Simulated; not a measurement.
# Na2Cl2O2H2, PBE: a self-consistent calculation at fixed positions

Program: an electronic-structure code (development build), plane waves with its own PAW datasets. The cell is a known structure type with other elements put in, then strained and with its atoms displaced. It was generated, and needn't be a real material.

## Input

Lengths are in Å, energies in eV and positions fractional. Keys for the starting density, mixing and convergence are left out.

```yaml
crystal:
  lattice:
    - [1.815139, 3.140299, 0.084071]
    - [-1.821361, 3.143891, 0.02291]
    - [0.171618, 0.173314, 9.895925]
  atoms:
    - { symbol: Na, position: [0.338436, 0.310031, 0.996004] }
    - { symbol: Na, position: [0.656949, 0.685622, 0.500417] }
    - { symbol: Cl, position: [0.32337, 0.341974, 0.342325] }
    - { symbol: Cl, position: [0.660993, 0.649773, 0.832804] }
    - { symbol: O, position: [0.02375, 0.008757, 0.110723] }
    - { symbol: O, position: [0.978393, 0.020643, 0.594103] }
    - { symbol: H, position: [0.974367, 0.989119, 0.996556] }
    - { symbol: H, position: [0.987824, 0.999634, 0.513572] }
kpoints:
  mp_grid: { grid: [6, 6, 2], shift: [0.0, 0.0, 0.5] }
magnetization:
  spin_polarized: false
scf:
  occupations: { method: gaussian, width: 0.0776 }
  lower_state_search: "off"
hamiltonian:
  pseudopotentials: { kind: paw }
  xc: pbe
basis:
  ecutwfc: 420
```

## Result

- Free energy: -6296.4434 eV per cell, -787.0554 eV per atom (its zero depends on the PAW datasets)
- Energy extrapolated to zero smearing: -6296.4208 eV per cell
- Valence electrons: 46
- k-points at the start of the run: 36
- Spin: not polarised

Electrons near each atom are the smooth valence density's integral over a sphere (radii in Å: Na 1.40, Cl 1.28, O 0.95, H 0.66). The spheres may overlap, only waves up to 11 Å⁻¹ are summed, and the values aren't ionic charges.

| Atom | Electrons |
|---|---|
| Na 1 | 8.54 |
| Na 2 | 8.57 |
| Cl 3 | 6.07 |
| Cl 4 | 6.08 |
| O 5 | 5.47 |
| O 6 | 5.86 |
| H 7 | 0.73 |
| H 8 | 1.65 |

Long-wave Fourier components of the smooth valence density, as its integral over the cell times exp(-iG·r), in electrons:

| h k l | d, Å | Re | Im |
|---|---|---|---|
| 0 0 1 | 9.887 | -0.72 | 0.08 |
| 0 0 2 | 4.944 | 15.1 | -0.55 |
| 0 0 3 | 3.296 | -1.40 | 0.66 |
| 0 1 0 | 3.150 | 0.86 | -0.98 |
| 1 0 0 | 3.142 | -0.77 | -0.20 |
| 1 1 0 | 3.141 | -0.86 | -1.21 |
| 1 0 1 | 3.036 | -6.10 | -9.66 |
| 1 1 1 | 3.024 | 4.17 | 7.05 |
| 0 1 -1 | 3.012 | 4.40 | -8.44 |
| 0 1 1 | 2.991 | -4.65 | -9.47 |
| 1 1 -1 | 2.964 | -4.90 | 6.93 |
| 1 0 -1 | 2.955 | 5.36 | -8.30 |
| 1 0 2 | 2.710 | -1.86 | -10.7 |
| 1 1 2 | 2.693 | -3.94 | -10.2 |

This state isn't known to be the ground state.
